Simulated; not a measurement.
# Zn2Ag2, PBE: a self-consistent calculation at fixed positions

Program: an electronic-structure code (development build), plane waves with its own PAW datasets. The cell is a slab in vacuum. It was generated, and needn't be a real material.

## Input

Lengths are in Å, energies in eV and positions fractional. Keys for the starting density, mixing and convergence are left out.

```yaml
crystal:
  lattice:
    - [3.14305, 0.0, 0.0]
    - [-0.037436, -3.086643, 0.0]
    - [0.0, 0.0, 15.933159]
  atoms:
    - { symbol: Zn, position: [0.53237, 0.520679, 0.053135] }
    - { symbol: Zn, position: [0.389727, 0.482529, 0.235636] }
    - { symbol: Ag, position: [0.909493, 0.031901, 0.138779] }
    - { symbol: Ag, position: [0.004512, 0.935354, 0.337392] }
kpoints:
  mp_grid: { grid: [6, 6, 1], shift: [0.5, 0.0, 0.0] }
magnetization:
  spin_polarized: false
scf:
  occupations: { method: fermi_dirac }
  lower_state_search: "off"
hamiltonian:
  pseudopotentials: { kind: paw }
  xc: pbe
basis:
  ecutwfc: 420
```

## Result

- Free energy: -21817.6227 eV per cell, -5454.4057 eV per atom (its zero depends on the PAW datasets)
- Energy extrapolated to zero smearing: -21817.5999 eV per cell
- Valence electrons: 62
- k-points at the start of the run: 18
- Spin: not polarised

Electrons near each atom are the smooth valence density's integral over a sphere (radii in Å: Zn 1.40, Ag 1.40). The spheres may overlap, only waves up to 11 Å⁻¹ are summed, and the values aren't ionic charges.

| Atom | Electrons |
|---|---|
| Zn 1 | 11.30 |
| Zn 2 | 11.39 |
| Ag 3 | 18.33 |
| Ag 4 | 18.02 |

Long-wave Fourier components of the smooth valence density, as its integral over the cell times exp(-iG·r), in electrons:

| h k l | d, Å | Re | Im |
|---|---|---|---|
| 0 0 1 | 15.933 | 14.5 | -45.9 |
| 0 0 2 | 7.967 | -13.4 | -10.7 |
| 0 0 3 | 5.311 | 5.04 | -8.25 |
| 0 0 4 | 3.983 | -11.5 | -13.1 |
| 0 0 5 | 3.187 | -6.81 | 7.96 |
| 1 0 0 | 3.143 | 8.93 | 2.87 |
| 0 1 0 | 3.087 | 7.49 | 2.67 |
| 1 0 1 | 3.083 | -8.04 | -4.12 |
| 1 0 -1 | 3.083 | -8.24 | 15.8 |
| 0 1 1 | 3.030 | -4.88 | -11.6 |
| 0 1 -1 | 3.030 | -8.44 | 5.02 |
| 1 0 2 | 2.924 | -0.50 | 12.5 |
| 1 0 -2 | 2.924 | -14.5 | -1.35 |
| 0 1 2 | 2.878 | -11.7 | 4.62 |

This state isn't known to be the ground state.
